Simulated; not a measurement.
# NaLuSe2, r2SCAN: a self-consistent calculation at fixed positions

Program: an electronic-structure code (development build), plane waves with its own PAW datasets. The cell is a known structure type with other elements put in, at an estimated volume. It was generated, and needn't be a real material.

## Input

Lengths are in Å, energies in eV and positions fractional. Keys for the starting density, mixing and convergence are left out.

```yaml
crystal:
  lattice:
    - [2.063022, 3.573258, 0.0]
    - [-2.063022, 3.573258, 0.0]
    - [0.0, -2.382169, 7.042185]
  atoms:
    - { symbol: Na, position: [0.0, 0.0, 0.0] }
    - { symbol: Lu, position: [0.5, 0.5, 0.5] }
    - { symbol: Se, position: [0.24238, 0.24238, 0.72714] }
    - { symbol: Se, position: [0.75762, 0.75762, 0.27286] }
kpoints:
  mp_grid: { grid: [5, 5, 3], shift: [0.5, 0.5, 0.5] }
magnetization:
  spin_polarized: false
scf:
  occupations: { method: fermi_dirac }
  lower_state_search: "off"
hamiltonian:
  pseudopotentials: { kind: paw }
  xc: r2scan
basis:
  ecutwfc: 500
```

## Result

- Free energy: -27196.2668 eV per cell, -6799.0667 eV per atom (its zero depends on the PAW datasets)
- Energy extrapolated to zero smearing: -27196.2668 eV per cell
- Valence electrons: 66
- k-points at the start of the run: 24
- Spin: not polarised

Electrons near each atom are the smooth valence density's integral over a sphere (radii in Å: Na 1.40, Lu 1.40, Se 1.40). The spheres may overlap, only waves up to 11 Å⁻¹ are summed, and the values aren't ionic charges.

| Atom | Electrons |
|---|---|
| Na 1 | 8.22 |
| Lu 2 | 22.71 |
| Se 3 | 15.13 |
| Se 4 | 15.13 |

Long-wave Fourier components of the smooth valence density, as its integral over the cell times exp(-iG·r), in electrons:

| h k l | d, Å | Re | Im |
|---|---|---|---|
| 0 0 1 | 7.042 | -18.8 | 0.00 |
| 1 0 0 | 3.523 | -10.4 | 0.00 |
| 1 1 -1 | 3.523 | -10.4 | 0.00 |
| 0 1 0 | 3.523 | -10.4 | 0.00 |
| 0 0 2 | 3.521 | 2.53 | 0.00 |
| 1 0 -1 | 3.385 | 1.70 | 0.00 |
| 0 1 -1 | 3.385 | 1.70 | 0.00 |
| 1 1 0 | 3.385 | 1.70 | 0.00 |
| 1 0 1 | 2.960 | 44.9 | 0.00 |
| 0 1 1 | 2.960 | 44.9 | 0.00 |
| 1 1 -2 | 2.960 | 44.9 | 0.00 |
| 1 0 -2 | 2.728 | -4.91 | 0.00 |
| 0 1 -2 | 2.728 | -4.91 | 0.00 |
| 1 1 1 | 2.728 | -4.91 | 0.00 |

This state isn't known to be the ground state.
